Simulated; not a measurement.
# BiNiO3, HSE06: a self-consistent calculation at fixed positions

Program: an electronic-structure code (development build), plane waves with its own PAW datasets. The cell is a known structure type with other elements put in, at an estimated volume. It was generated, and needn't be a real material.

## Input

Lengths are in Å, energies in eV and positions fractional. Keys for the starting density, mixing and convergence are left out.

```yaml
crystal:
  lattice:
    - [3.77523833, 0.0, 0.0]
    - [0.0, 3.77523833, 0.0]
    - [0.0, 0.0, 4.61559349]
  atoms:
    - { symbol: Bi, position: [0.0, 0.0, 0.0], spin: 0.0 }
    - { symbol: Ni, position: [0.5, 0.5, 0.5677], spin: 2.0 }
    - { symbol: O, position: [0.5, 0.5, 0.2087], spin: 0.0 }
    - { symbol: O, position: [0.5, 0.0, 0.6919], spin: 0.0 }
    - { symbol: O, position: [0.0, 0.5, 0.6919], spin: 0.0 }
kpoints:
  mp_grid: { grid: [5, 5, 4], shift: [0, 0, 0] }
magnetization:
  spin_polarized: true
scf:
  occupations: { method: fermi_dirac }
hamiltonian:
  pseudopotentials: { kind: paw }
  xc: hse06
basis:
  ecutwfc: 420
```

## Result

- Free energy: -19936.3137 eV per cell, -3987.2627 eV per atom (its zero depends on the PAW datasets)
- Energy extrapolated to zero smearing: -19936.3137 eV per cell
- Valence electrons: 51
- k-points at the start of the run: 18
- Spin: collinear
- Total spin moment of the cell: about 3.0 μB

Electrons near each atom are the smooth valence density's integral over a sphere (radii in Å: Bi 1.40, Ni 1.38, O 0.95). The spheres may overlap, only waves up to 11 Å⁻¹ are summed, and the values aren't ionic charges. The spin moments are the program's own, from other spheres that don't overlap.

| Atom | Electrons | Spin moment, μB |
|---|---|---|
| Bi 1 | 12.52 | 0.00 |
| Ni 2 | 18.60 | 1.92 |
| O 3 | 5.70 | 0.39 |
| O 4 | 5.71 | 0.20 |
| O 5 | 5.71 | 0.20 |

Long-wave Fourier components of the smooth valence density, as the integral over the cell of the density times exp(-iG·r), in electrons:

| h k l | d, Å | Re | Im |
|---|---|---|---|
| 0 0 1 | 4.616 | -5.76 | 11.2 |
| 0 1 0 | 3.775 | -10.1 | 0.00 |
| 1 0 0 | 3.775 | -10.1 | 0.00 |
| 0 1 1 | 2.922 | 18.5 | -1.16 |
| 0 1 -1 | 2.922 | 18.5 | 1.16 |
| 1 0 1 | 2.922 | 18.5 | -1.16 |
| 1 0 -1 | 2.922 | 18.5 | 1.16 |
| 1 1 0 | 2.670 | 15.3 | 0.00 |
| 1 -1 0 | 2.670 | 15.2 | 0.00 |
| 1 1 1 | 2.311 | -1.33 | -5.60 |
| 1 1 -1 | 2.311 | -1.33 | 5.60 |
| 1 -1 1 | 2.311 | -1.34 | -5.55 |
| 1 -1 -1 | 2.311 | -1.34 | 5.55 |
| 0 0 2 | 2.308 | 4.76 | -15.3 |

This state isn't known to be the ground state.
